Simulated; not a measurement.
# I2Tb2F12, a composed functional: a self-consistent calculation at fixed positions

Program: an electronic-structure code (development build), plane waves with its own PAW datasets. The cell is a known structure type with other elements put in, at an estimated volume. It was generated, and needn't be a real material.

## Input

Lengths are in Å, energies in eV and positions fractional. Keys for the starting density, mixing and convergence are left out.

```yaml
crystal:
  lattice:
    - [5.508648, 0.0, 0.0]
    - [0.0, 5.508648, 0.0]
    - [0.0, 0.0, 8.170547]
  atoms:
    - { symbol: I, position: [0.0, 0.0, 0.5] }
    - { symbol: I, position: [0.0, 0.0, 0.0] }
    - { symbol: Tb, position: [0.5, 0.5, 0.75] }
    - { symbol: Tb, position: [0.5, 0.5, 0.25] }
    - { symbol: F, position: [0.2, 0.262, 0.3224] }
    - { symbol: F, position: [0.738, 0.2, 0.8224] }
    - { symbol: F, position: [0.8, 0.738, 0.3224] }
    - { symbol: F, position: [0.262, 0.8, 0.8224] }
    - { symbol: F, position: [0.8, 0.738, 0.6776] }
    - { symbol: F, position: [0.262, 0.8, 0.1776] }
    - { symbol: F, position: [0.2, 0.262, 0.6776] }
    - { symbol: F, position: [0.738, 0.2, 0.1776] }
    - { symbol: F, position: [0.351, 0.693, 0.5] }
    - { symbol: F, position: [0.307, 0.351, 0.0] }
    - { symbol: F, position: [0.649, 0.307, 0.5] }
    - { symbol: F, position: [0.693, 0.649, 0.0] }
kpoints:
  mp_grid: { grid: [3, 3, 3], shift: [0.5, 0.5, 0.0] }
magnetization:
  spin_polarized: false
scf:
  occupations: { method: fermi_dirac, width: 0.0649 }
  lower_state_search: "off"
hamiltonian:
  pseudopotentials: { kind: paw }
  xc: { exchange: rpbe, correlation: lda }
basis:
  ecutwfc: 420
```

## Result

- Free energy: -45055.3817 eV per cell, -2815.9614 eV per atom (its zero depends on the PAW datasets)
- Energy extrapolated to zero smearing: -45055.1755 eV per cell
- Valence electrons: 156
- k-points at the start of the run: 6
- Spin: not polarised

Electrons near each atom are the smooth valence density's integral over a sphere (radii in Å: I 1.40, Tb 1.40, F 0.96). The spheres may overlap, only waves up to 11 Å⁻¹ are summed, and the values aren't ionic charges.

| Atom | Electrons |
|---|---|
| I 1 | 14.55 |
| I 2 | 14.55 |
| Tb 3 | 16.79 |
| Tb 4 | 16.79 |
| F 5 | 6.69 |
| F 6 | 6.69 |
| F 7 | 6.69 |
| F 8 | 6.69 |
| F 9 | 6.69 |
| F 10 | 6.69 |
| F 11 | 6.69 |
| F 12 | 6.69 |
| F 13 | 6.69 |
| F 14 | 6.69 |
| F 15 | 6.69 |
| F 16 | 6.69 |

Long-wave Fourier components of the smooth valence density, as its integral over the cell times exp(-iG·r), in electrons:

| h k l | d, Å | Re | Im |
|---|---|---|---|
| 0 1 0 | 5.509 | -10.0 | 0.00 |
| 1 0 0 | 5.509 | -10.0 | 0.00 |
| 0 1 1 | 4.567 | 1.16 | 0.00 |
| 0 1 -1 | 4.567 | 1.16 | 0.00 |
| 1 0 1 | 4.567 | -1.16 | 0.00 |
| 1 0 -1 | 4.567 | -1.16 | 0.00 |
| 0 0 2 | 4.085 | -8.97 | 0.00 |
| 1 1 0 | 3.895 | 54.6 | 0.00 |
| 1 -1 0 | 3.895 | 54.6 | 0.00 |
| 1 1 1 | 3.516 | 1.60 | 0.00 |
| 1 1 -1 | 3.516 | 1.60 | 0.00 |
| 1 -1 1 | 3.516 | -1.60 | 0.00 |
| 1 -1 -1 | 3.516 | -1.60 | 0.00 |
| 0 1 2 | 3.281 | 31.6 | 0.00 |

A later search on this cell and these settings reached a state 17 meV per atom lower, so the state above isn't the ground state.
